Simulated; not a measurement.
# Co2N4C2, a composed functional: a self-consistent calculation at fixed positions

Program: an electronic-structure code (development build), plane waves with its own PAW datasets. The cell matches entry 4307548 of the Crystallography Open Database, at 0.993 times its volume per atom.

## Input

Lengths are in Å, energies in eV and positions fractional. Keys for the starting density, mixing and convergence are left out.

```yaml
crystal:
  lattice:
    - [1.602765, 2.776067, 0.0]
    - [-1.602765, 2.776067, 0.0]
    - [0.0, 0.0, 9.368557]
  atoms:
    - { symbol: Co, position: [0.0, 0.0, 0.5] }
    - { symbol: Co, position: [0.0, 0.0, 0.0] }
    - { symbol: "N", position: [0.6667, 0.6666, 0.3805] }
    - { symbol: "N", position: [0.3334, 0.3333, 0.8805] }
    - { symbol: "N", position: [0.6667, 0.6666, 0.1195] }
    - { symbol: "N", position: [0.3333, 0.3333, 0.6195] }
    - { symbol: C, position: [0.6667, 0.6666, 0.25] }
    - { symbol: C, position: [0.3334, 0.3333, 0.75] }
kpoints:
  mp_grid: { grid: [4, 4, 1], shift: [0, 0, 0] }
magnetization:
  spin_polarized: false
scf:
  occupations: { method: gaussian, width: 0.0351 }
hamiltonian:
  pseudopotentials: { kind: paw }
  xc: { preset: r2scan0, exx: 0.23 }
basis:
  ecutwfc: 500
```

## Result

The hybrid ran on the mesh above. Its free energy and density were then corrected to a 6×6×2 mesh, by adding the change that an r2SCAN run showed between the two meshes.

- Free energy: -12296.2145 eV per cell, -1537.0268 eV per atom (its zero depends on the PAW datasets)
- Valence electrons: 62
- k-points at the start of the run: 10
- Spin: not polarised

Electrons near each atom are the smooth valence density's integral over a sphere (radii in Å: Co 1.39, N 1.02, C 1.06). The spheres may overlap, only waves up to 11 Å⁻¹ are summed, and the values aren't ionic charges.

| Atom | Electrons |
|---|---|
| Co 1 | 16.47 |
| Co 2 | 16.47 |
| N 3 | 5.38 |
| N 4 | 5.38 |
| N 5 | 5.38 |
| N 6 | 5.38 |
| C 7 | 5.25 |
| C 8 | 5.25 |

Long-wave Fourier components of the smooth valence density, as the integral over the cell of the density times exp(-iG·r), in electrons:

| h k l | d, Å | Re | Im |
|---|---|---|---|
| 0 0 2 | 4.684 | 24.7 | 0.00 |
| 0 1 0 | 2.776 | 15.7 | 0.00 |
| 1 0 0 | 2.776 | 15.7 | 0.00 |
| 1 1 0 | 2.776 | 15.7 | 0.00 |
| 0 1 1 | 2.662 | 10.5 | 0.00 |
| 0 1 -1 | 2.662 | -10.5 | 0.00 |
| 1 0 1 | 2.662 | 10.4 | 0.00 |
| 1 0 -1 | 2.662 | -10.4 | 0.00 |
| 1 1 1 | 2.662 | -10.4 | 0.00 |
| 1 1 -1 | 2.662 | 10.4 | 0.00 |
| 0 1 2 | 2.388 | 23.3 | 0.00 |
| 0 1 -2 | 2.388 | 23.3 | 0.00 |
| 1 0 2 | 2.388 | 23.2 | 0.00 |
| 1 0 -2 | 2.388 | 23.2 | 0.00 |

This state isn't known to be the ground state. Spin polarisation was switched off, and a magnetic state may lie much lower.
